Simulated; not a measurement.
# ErNiSb, a composed functional: a self-consistent calculation at fixed positions

Program: an electronic-structure code (development build), plane waves with its own PAW datasets. The cell is a slab in vacuum. It was generated, and needn't be a real material.

## Input

Lengths are in Å, energies in eV and positions fractional. Keys for the starting density, mixing and convergence are left out.

```yaml
crystal:
  lattice:
    - [4.474276, 0.0, 0.0]
    - [-2.127404, -4.040688, 0.0]
    - [0.0, 0.0, 11.288243]
  atoms:
    - { symbol: Er, position: [0.416149, 0.622448, 0.08647] }
    - { symbol: Ni, position: [0.709205, 0.297047, 0.055051] }
    - { symbol: Sb, position: [0.674781, 0.300849, 0.267113] }
kpoints:
  mp_grid: { grid: [5, 5, 1], shift: [0.5, 0.5, 0.0] }
magnetization:
  spin_polarized: false
scf:
  occupations: { method: fermi_dirac }
  lower_state_search: standard
hamiltonian:
  pseudopotentials: { kind: paw }
  xc: { exchange: r2scan, correlation: pbe }
basis:
  ecutwfc: 500
```

## Result

- Free energy: -24435.5714 eV per cell, -8145.1905 eV per atom (its zero depends on the PAW datasets)
- Energy extrapolated to zero smearing: -24435.3441 eV per cell
- Valence electrons: 55
- k-points at the start of the run: 13
- Spin: not polarised

Electrons near each atom are the smooth valence density's integral over a sphere (radii in Å: Er 1.40, Ni 1.38, Sb 1.40). The spheres may overlap, only waves up to 11 Å⁻¹ are summed, and the values aren't ionic charges.

| Atom | Electrons |
|---|---|
| Er 1 | 20.00 |
| Ni 2 | 17.67 |
| Sb 3 | 13.05 |

Long-wave Fourier components of the smooth valence density, as its integral over the cell times exp(-iG·r), in electrons:

| h k l | d, Å | Re | Im |
|---|---|---|---|
| 0 0 1 | 11.288 | 33.0 | -31.2 |
| 0 0 2 | 5.644 | 9.13 | -24.8 |
| 0 1 0 | 4.041 | -20.0 | -13.2 |
| 1 0 0 | 3.959 | -23.2 | 15.9 |
| 1 -1 0 | 3.869 | -15.7 | 0.41 |
| 0 1 1 | 3.804 | -22.8 | 8.24 |
| 0 1 -1 | 3.804 | -5.05 | -13.6 |
| 0 0 3 | 3.763 | 9.79 | -19.6 |
| 1 0 1 | 3.736 | -5.29 | 18.9 |
| 1 0 -1 | 3.736 | -25.0 | -7.76 |
| 1 -1 1 | 3.660 | -9.19 | 15.8 |
| 1 -1 -1 | 3.660 | -5.49 | -2.49 |
| 0 1 2 | 3.285 | -2.84 | 15.2 |
| 0 1 -2 | 3.285 | -7.98 | -8.52 |

This state isn't known to be the ground state.
